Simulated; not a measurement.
# Tl2Sm4, LDA: a self-consistent calculation at fixed positions

Program: an electronic-structure code (development build), plane waves with its own PAW datasets. The cell matches entry 1541073 of the Crystallography Open Database, at 0.997 times its volume per atom.

## Input

Lengths are in Å, energies in eV and positions fractional. Keys for the starting density, mixing and convergence are left out.

```yaml
crystal:
  lattice:
    - [5.4390273, 0.0, 0.0]
    - [-2.71951365, 4.71033748, 0.0]
    - [0.0, 0.0, 6.77056511]
  atoms:
    - { symbol: Tl, position: [0.3333, 0.6667, 0.25] }
    - { symbol: Tl, position: [0.6666, 0.3333, 0.75] }
    - { symbol: Sm, position: [0.3333, 0.6667, 0.75] }
    - { symbol: Sm, position: [0.6666, 0.3333, 0.25] }
    - { symbol: Sm, position: [0.0, 0.0, 0.0] }
    - { symbol: Sm, position: [0.0, 0.0, 0.5] }
kpoints:
  mp_grid: { grid: [4, 4, 3], shift: [0.0, 0.0, 0.0] }
magnetization:
  spin_polarized: false
scf:
  occupations: { method: fermi_dirac, width: 0.0425 }
  lower_state_search: "off"
hamiltonian:
  pseudopotentials: { kind: paw }
  xc: lda
basis:
  ecutwfc: 420
```

## Result

- Free energy: -54471.0618 eV per cell, -9078.5103 eV per atom (its zero depends on the PAW datasets)
- Energy extrapolated to zero smearing: -54470.6233 eV per cell
- Valence electrons: 90
- k-points at the start of the run: 14
- Spin: not polarised

Electrons near each atom are the smooth valence density's integral over a sphere (radii in Å: Tl 1.40, Sm 1.40). The spheres may overlap, only waves up to 11 Å⁻¹ are summed, and the values aren't ionic charges.

| Atom | Electrons |
|---|---|
| Tl 1 | 11.46 |
| Tl 2 | 11.46 |
| Sm 3 | 13.75 |
| Sm 4 | 13.75 |
| Sm 5 | 13.74 |
| Sm 6 | 13.74 |

Long-wave Fourier components of the smooth valence density, as its integral over the cell times exp(-iG·r), in electrons:

| h k l | d, Å | Re | Im |
|---|---|---|---|
| 0 1 0 | 4.710 | 2.13 | 0.00 |
| 1 0 0 | 4.710 | 2.12 | -0.01 |
| 1 -1 0 | 4.710 | 2.12 | -0.01 |
| 0 1 1 | 3.867 | -3.31 | 0.00 |
| 0 1 -1 | 3.867 | 3.31 | 0.00 |
| 1 0 1 | 3.867 | 3.31 | 0.00 |
| 1 0 -1 | 3.867 | -3.31 | 0.00 |
| 1 -1 1 | 3.867 | -3.31 | 0.00 |
| 1 -1 -1 | 3.867 | 3.31 | 0.00 |
| 0 0 2 | 3.385 | -15.8 | 0.00 |
| 0 1 2 | 2.749 | 29.9 | 0.00 |
| 0 1 -2 | 2.749 | 29.9 | 0.00 |
| 1 0 2 | 2.749 | 29.9 | 0.00 |
| 1 0 -2 | 2.749 | 29.9 | 0.00 |

This state isn't known to be the ground state.
